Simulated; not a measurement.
# F3Mo, PBEsol with spin-orbit coupling: a self-consistent calculation at fixed positions

Program: an electronic-structure code (development build), plane waves with its own PAW datasets. The cell is a crystal's, with a point defect. It was generated, and needn't be a real material.

## Input

Lengths are in Å, energies in eV and positions fractional. Keys for the starting density, mixing and convergence are left out.

```yaml
crystal:
  lattice:
    - [3.902208, 0.000556, -0.013081]
    - [0.000556, 3.874433, 0.015157]
    - [-0.013081, 0.015157, 3.852609]
  atoms:
    - { symbol: F, position: [0.507852, 0.043406, 0.050482] }
    - { symbol: F, position: [0.959449, 0.5063, 0.012852] }
    - { symbol: Mo, position: [0.992708, 0.012404, 0.484572], spin: 2, spin_axis: [-0.0034, 0.00393, 0.99999] }
    - { symbol: F, position: [0.021325, 0.981795, 0.039598] }
kpoints:
  mp_grid: { grid: [5, 5, 5], shift: [0.5, 0.5, 0.5] }
magnetization:
  noncollinear: true
  spin_orbit: true
scf:
  occupations: { method: fermi_dirac }
hamiltonian:
  pseudopotentials: { kind: paw_fr }
  xc: pbesol
basis:
  ecutwfc: 420
```

## Result

- Free energy: -7291.4014 eV per cell, -1822.8503 eV per atom (its zero depends on the PAW datasets)
- Energy extrapolated to zero smearing: -7291.3589 eV per cell
- Valence electrons: 35
- k-points at the start of the run: 125
- Spin: spinor wavefunctions
- Total spin moment of the cell: about (-2.8, 1.0, 0.0) μB

Electrons near each atom are the smooth valence density's integral over a sphere (radii in Å: F 0.96, Mo 1.40). The spheres may overlap, only waves up to 11 Å⁻¹ are summed, and the values aren't ionic charges. The spin moments are the program's own, under a smooth weight round each atom that overlaps its neighbours', so an atom can show some of a neighbour's spin and they needn't add up to the total.

| Atom | Electrons | Spin moment (x, y, z), μB |
|---|---|---|
| F 1 | 6.64 | -0.07, 0.03, 0.00 |
| F 2 | 6.63 | -0.01, 0.00, 0.00 |
| Mo 3 | 12.65 | -1.98, 0.73, 0.01 |
| F 4 | 6.89 | -0.23, 0.09, 0.00 |

Long-wave Fourier components of the smooth valence density, as the integral over the cell of the density times exp(-iG·r), in electrons:

| h k l | d, Å | Re | Im |
|---|---|---|---|
| 1 0 0 | 3.902 | 15.0 | 1.49 |
| 0 1 0 | 3.874 | 14.9 | -1.47 |
| 0 0 1 | 3.853 | 8.52 | -4.84 |
| 1 0 -1 | 2.751 | -2.08 | 1.29 |
| 1 1 0 | 2.750 | 2.05 | 0.21 |
| 1 -1 0 | 2.749 | 1.81 | -3.04 |
| 0 1 1 | 2.743 | -2.81 | -3.15 |
| 1 0 1 | 2.732 | -1.97 | -0.16 |
| 0 1 -1 | 2.721 | -2.12 | 3.09 |
| 1 -1 -1 | 2.249 | -8.95 | -4.00 |
| 1 1 1 | 2.239 | -9.08 | 0.50 |
| 1 1 -1 | 2.237 | -9.72 | 0.45 |
| 1 -1 1 | 2.227 | -10.1 | -3.78 |
| 2 0 0 | 1.951 | 15.2 | 0.82 |

This state isn't known to be the ground state.
